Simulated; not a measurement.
# Co5Nd, PBE: a self-consistent calculation at fixed positions

Program: an electronic-structure code (development build), plane waves with its own PAW datasets. The cell matches entry 1524252 of the Crystallography Open Database, at 1.031 times its volume per atom.

## Input

Lengths are in Å, energies in eV and positions fractional. Keys for the starting density, mixing and convergence are left out.

```yaml
crystal:
  lattice:
    - [5.06188772, 0.0, 0.0]
    - [-2.53094386, 4.38372611, 0.0]
    - [0.0, 0.0, 4.00101305]
  atoms:
    - { symbol: Co, position: [0.3333, 0.6667, 0.0] }
    - { symbol: Co, position: [0.6666, 0.3333, 0.0] }
    - { symbol: Co, position: [0.5, 0.0, 0.5] }
    - { symbol: Co, position: [0.5, 0.5, 0.5] }
    - { symbol: Co, position: [0.0, 0.5, 0.5] }
    - { symbol: Nd, position: [0.0, 0.0, 0.0] }
kpoints:
  mp_grid: { grid: [4, 4, 5], shift: [0.0, 0.0, 0.5] }
magnetization:
  spin_polarized: true
scf:
  occupations: { method: gaussian, width: 0.0362 }
hamiltonian:
  pseudopotentials: { kind: paw }
  xc: pbe
basis:
  ecutwfc: 420
```

## Result

- Free energy: -32962.0728 eV per cell, -5493.6788 eV per atom (its zero depends on the PAW datasets)
- Energy extrapolated to zero smearing: -32962.0688 eV per cell
- Valence electrons: 99
- k-points at the start of the run: 42 (the crystal's symmetry wasn't imposed)
- Spin: collinear
- Total spin moment of the cell: about 4.3 μB

Electrons near each atom are the smooth valence density's integral over a sphere (radii in Å: Co 1.39, Nd 1.40). The spheres may overlap, only waves up to 11 Å⁻¹ are summed, and the values aren't ionic charges. The spin moments are the program's own, from other spheres that don't overlap.

| Atom | Electrons | Spin moment, μB |
|---|---|---|
| Co 1 | 16.79 | 1.70 |
| Co 2 | 16.79 | 1.70 |
| Co 3 | 16.81 | 1.67 |
| Co 4 | 16.81 | 1.67 |
| Co 5 | 16.81 | 1.67 |
| Nd 6 | 11.65 | -3.28 |

Long-wave Fourier components of the smooth valence density, as its integral over the cell times exp(-iG·r), in electrons:

| h k l | d, Å | Re | Im |
|---|---|---|---|
| 0 1 0 | 4.384 | -19.7 | 0.00 |
| 1 0 0 | 4.384 | -19.7 | 0.00 |
| 1 -1 0 | 4.384 | -19.7 | 0.00 |
| 0 0 1 | 4.001 | -5.34 | 0.00 |
| 0 1 1 | 2.955 | 6.45 | 0.00 |
| 0 1 -1 | 2.955 | 6.45 | 0.00 |
| 1 0 1 | 2.955 | 6.45 | 0.00 |
| 1 0 -1 | 2.955 | 6.45 | 0.00 |
| 1 -1 1 | 2.955 | 6.45 | 0.00 |
| 1 -1 -1 | 2.955 | 6.45 | 0.00 |
| 1 1 0 | 2.531 | 16.5 | 0.01 |
| 1 -2 0 | 2.531 | 16.5 | 0.01 |
| 2 -1 0 | 2.531 | 16.4 | 0.01 |
| 0 2 0 | 2.192 | 24.4 | 0.00 |

This state isn't known to be the ground state. An open f shell has many self-consistent states, and a run often ends in a higher one.
